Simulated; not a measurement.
# Ba2CuBrO2, r2SCANh: a self-consistent calculation at fixed positions

Program: an electronic-structure code (development build), plane waves with its own PAW datasets. The cell is strained, with displaced atoms. It was generated, and needn't be a real material.

## Input

Lengths are in Å, energies in eV and positions fractional. Keys for the starting density, mixing and convergence are left out.

```yaml
crystal:
  lattice:
    - [4.195016, 0.055096, -0.005846]
    - [-2.049794, 3.678882, 0.012038]
    - [-2.094993, 1.232037, 9.77073]
  atoms:
    - { symbol: Ba, position: [0.750745, 0.257159, 0.246447], spin: 0.0 }
    - { symbol: Ba, position: [0.254986, 0.765745, 0.757234], spin: 0.0 }
    - { symbol: Cu, position: [0.50311, 0.49572, 0.501907], spin: 1.0 }
    - { symbol: Br, position: [0.999557, 0.001962, 0.997407], spin: 0.0 }
    - { symbol: O, position: [0.424682, 0.550073, 0.311566], spin: 0.0 }
    - { symbol: O, position: [0.560248, 0.446885, 0.679934], spin: 0.0 }
kpoints:
  mp_grid: { grid: [3, 3, 1], shift: [0, 0, 0] }
magnetization:
  spin_polarized: true
scf:
  occupations: { method: fermi_dirac }
hamiltonian:
  pseudopotentials: { kind: paw }
  xc: r2scanh
basis:
  ecutwfc: 500
```

## Result

The hybrid ran on the mesh above. Its free energy and density were then corrected to a 5×5×2 mesh, by adding the change that an r2SCAN run showed between the two meshes.

- Free energy: -22497.2011 eV per cell, -3749.5335 eV per atom (its zero depends on the PAW datasets)
- Valence electrons: 58
- k-points at the start of the run: 5
- Spin: collinear, with every site's spin moment under 0.01 μB

Electrons near each atom are the smooth valence density's integral over a sphere (radii in Å: Ba 1.40, Cu 1.40, Br 1.40, O 0.95). The spheres may overlap, only waves up to 11 Å⁻¹ are summed, and the values aren't ionic charges.

| Atom | Electrons |
|---|---|
| Ba 1 | 7.40 |
| Ba 2 | 7.39 |
| Cu 3 | 19.26 |
| Br 4 | 6.16 |
| O 5 | 5.70 |
| O 6 | 5.75 |

Long-wave Fourier components of the smooth valence density, as its integral over the cell times exp(-iG·r), in electrons:

| h k l | d, Å | Re | Im |
|---|---|---|---|
| 0 0 1 | 9.765 | -16.1 | 0.17 |
| 0 0 2 | 4.882 | 1.86 | -0.35 |
| 0 1 0 | 3.674 | -21.3 | -0.59 |
| 1 0 0 | 3.662 | -21.3 | -0.12 |
| 0 1 1 | 3.596 | 17.2 | 1.26 |
| 1 -1 -1 | 3.585 | -21.6 | 0.40 |
| 1 0 -1 | 3.579 | 17.9 | 0.03 |
| 1 -1 0 | 3.501 | 17.7 | -0.85 |
| 0 1 -1 | 3.300 | 27.5 | -0.01 |
| 1 0 1 | 3.296 | 26.5 | -0.65 |
| 0 0 3 | 3.255 | -3.42 | 1.50 |
| 1 -1 -2 | 3.244 | 26.3 | 0.19 |
| 0 1 2 | 3.139 | -8.52 | 0.34 |
| 1 0 -2 | 3.123 | -9.10 | -0.18 |

This state isn't known to be the ground state.
